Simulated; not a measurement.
# Sc10Sb6, PBE: a self-consistent calculation at fixed positions

Program: an electronic-structure code (development build), plane waves with its own PAW datasets. The cell is disordered. It was generated, and needn't be a real material.

## Input

Lengths are in Å, energies in eV and positions fractional. Keys for the starting density, mixing and convergence are left out.

```yaml
crystal:
  lattice:
    - [6.767502, -1.168213, 0.196836]
    - [-1.174351, 8.277574, 1.384804]
    - [0.122057, 0.104864, 7.245805]
  atoms:
    - { symbol: Sc, position: [0.511304, 0.722774, 0.405441] }
    - { symbol: Sc, position: [0.855025, 0.820943, 0.663163] }
    - { symbol: Sc, position: [0.174007, 0.15946, 0.696015] }
    - { symbol: Sc, position: [0.505811, 0.171591, 0.389601] }
    - { symbol: Sb, position: [0.899186, 0.176581, 0.21914] }
    - { symbol: Sb, position: [0.290007, 0.86402, 0.64859] }
    - { symbol: Sb, position: [0.820355, 0.472098, 0.207009] }
    - { symbol: Sb, position: [0.261069, 0.404146, 0.31733] }
    - { symbol: Sb, position: [0.323432, 0.242068, 0.045154] }
    - { symbol: Sb, position: [0.738521, 0.113327, 0.704317] }
    - { symbol: Sc, position: [0.556301, 0.631917, 0.014715] }
    - { symbol: Sc, position: [0.935812, 0.853006, 0.17572] }
    - { symbol: Sc, position: [0.120074, 0.4855, 0.914776] }
    - { symbol: Sc, position: [0.612364, 0.407841, 0.716321] }
    - { symbol: Sc, position: [0.043995, 0.581264, 0.506303] }
    - { symbol: Sc, position: [0.413912, 0.94099, 0.00611] }
kpoints:
  mp_grid: { grid: [3, 3, 3], shift: [0.0, 0.0, 0.0] }
magnetization:
  spin_polarized: false
scf:
  occupations: { method: fermi_dirac }
  lower_state_search: "off"
hamiltonian:
  pseudopotentials: { kind: paw }
  xc: pbe
basis:
  ecutwfc: 420
```

## Result

- Free energy: -60266.3074 eV per cell, -3766.6442 eV per atom (its zero depends on the PAW datasets)
- Energy extrapolated to zero smearing: -60265.9726 eV per cell
- Valence electrons: 200
- k-points at the start of the run: 14
- Spin: not polarised

Electrons near each atom are the smooth valence density's integral over a sphere (radii in Å: Sc 1.40, Sb 1.40). The spheres may overlap, only waves up to 11 Å⁻¹ are summed, and the values aren't ionic charges.

| Atom | Electrons |
|---|---|
| Sc 1 | 9.52 |
| Sc 2 | 9.54 |
| Sc 3 | 9.57 |
| Sc 4 | 9.69 |
| Sb 5 | 13.25 |
| Sb 6 | 13.33 |
| Sb 7 | 13.35 |
| Sb 8 | 13.39 |
| Sb 9 | 13.42 |
| Sb 10 | 13.25 |
| Sc 11 | 9.64 |
| Sc 12 | 9.44 |
| Sc 13 | 9.54 |
| Sc 14 | 9.49 |
| Sc 15 | 9.63 |
| Sc 16 | 9.51 |

Long-wave Fourier components of the smooth valence density, as the integral over the cell of the density times exp(-iG·r), in electrons:

| h k l | d, Å | Re | Im |
|---|---|---|---|
| 0 1 0 | 7.931 | -4.35 | -15.7 |
| 0 0 1 | 7.099 | -1.73 | -7.65 |
| 1 0 0 | 6.525 | -3.11 | -5.48 |
| 1 -1 0 | 6.043 | -0.61 | 1.35 |
| 0 1 1 | 5.899 | -14.8 | 11.8 |
| 1 0 1 | 5.066 | 0.81 | -8.93 |
| 0 1 -1 | 4.837 | 6.03 | -28.2 |
| 1 -1 -1 | 4.736 | 4.46 | 9.53 |
| 1 0 -1 | 4.579 | -7.21 | 2.50 |
| 1 -1 1 | 4.478 | 21.4 | -7.66 |
| 1 1 0 | 4.411 | -10.5 | 1.09 |
| 1 1 1 | 4.087 | -10.9 | -2.21 |
| 1 -2 0 | 3.982 | -6.58 | 3.27 |
| 0 2 0 | 3.966 | -5.21 | 0.62 |

This state isn't known to be the ground state.
